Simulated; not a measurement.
# Hg3Se3Sn2Sb2, r2SCAN: a self-consistent calculation at fixed positions

Program: an electronic-structure code (development build), plane waves with its own PAW datasets. The cell is a stack of two films. It was generated, and needn't be a real material.

## Input

Lengths are in Å, energies in eV and positions fractional. Keys for the starting density, mixing and convergence are left out.

```yaml
crystal:
  lattice:
    - [3.553566, -0.071201, 0.066285]
    - [0.071201, -3.55587, -0.032839]
    - [0.347751, 0.172284, 19.039247]
  atoms:
    - { symbol: Hg, position: [0.144417, 0.557354, 0.152966] }
    - { symbol: Hg, position: [0.13495, 0.556037, 0.357107] }
    - { symbol: Hg, position: [0.107866, 0.540542, 0.558245] }
    - { symbol: Se, position: [0.629842, 0.053367, 0.047648] }
    - { symbol: Se, position: [0.631855, 0.064101, 0.258093] }
    - { symbol: Se, position: [0.613643, 0.05868, 0.456771] }
    - { symbol: Sn, position: [0.662156, 0.51184, 0.759103] }
    - { symbol: Sn, position: [0.644575, 0.495383, 0.93272] }
    - { symbol: Sb, position: [0.159988, 0.985752, 0.668758] }
    - { symbol: Sb, position: [0.141319, 0.005607, 0.840547] }
kpoints:
  mp_grid: { grid: [5, 5, 1], shift: [0.0, 0.5, 0.0] }
magnetization:
  spin_polarized: false
scf:
  occupations: { method: gaussian, width: 0.0244 }
  lower_state_search: "off"
hamiltonian:
  pseudopotentials: { kind: paw }
  xc: r2scan
basis:
  ecutwfc: 500
```

## Result

- Free energy: -82989.8781 eV per cell, -8298.9878 eV per atom (its zero depends on the PAW datasets)
- Energy extrapolated to zero smearing: -82989.8775 eV per cell
- Valence electrons: 166
- k-points at the start of the run: 13
- Spin: not polarised

Electrons near each atom are the smooth valence density's integral over a sphere (radii in Å: Hg 1.40, Se 1.40, Sn 1.40, Sb 1.40). The spheres may overlap, only waves up to 11 Å⁻¹ are summed, and the values aren't ionic charges.

| Atom | Electrons |
|---|---|
| Hg 1 | 18.45 |
| Hg 2 | 18.43 |
| Hg 3 | 18.59 |
| Se 4 | 14.86 |
| Se 5 | 14.73 |
| Se 6 | 14.79 |
| Sn 7 | 12.37 |
| Sn 8 | 12.20 |
| Sb 9 | 13.18 |
| Sb 10 | 13.26 |

Long-wave Fourier components of the smooth valence density, as its integral over the cell times exp(-iG·r), in electrons:

| h k l | d, Å | Re | Im |
|---|---|---|---|
| 0 0 1 | 19.027 | -6.28 | -4.61 |
| 0 0 2 | 9.513 | -3.68 | 0.89 |
| 0 0 3 | 6.342 | -6.35 | -3.17 |
| 0 0 4 | 4.757 | -4.61 | -6.28 |
| 0 0 5 | 3.805 | -1.44 | 5.44 |
| 0 1 0 | 3.553 | -5.08 | 1.45 |
| 1 0 0 | 3.550 | 4.83 | -6.23 |
| 1 0 1 | 3.513 | -12.0 | 21.0 |
| 0 1 -1 | 3.505 | 5.97 | -6.81 |
| 0 1 1 | 3.481 | 3.04 | -0.58 |
| 1 0 -1 | 3.466 | -16.6 | 10.3 |
| 1 0 2 | 3.367 | -19.8 | -1.42 |
| 0 1 -2 | 3.350 | -4.75 | -5.27 |
| 0 1 2 | 3.308 | 2.96 | -1.74 |

This state isn't known to be the ground state.
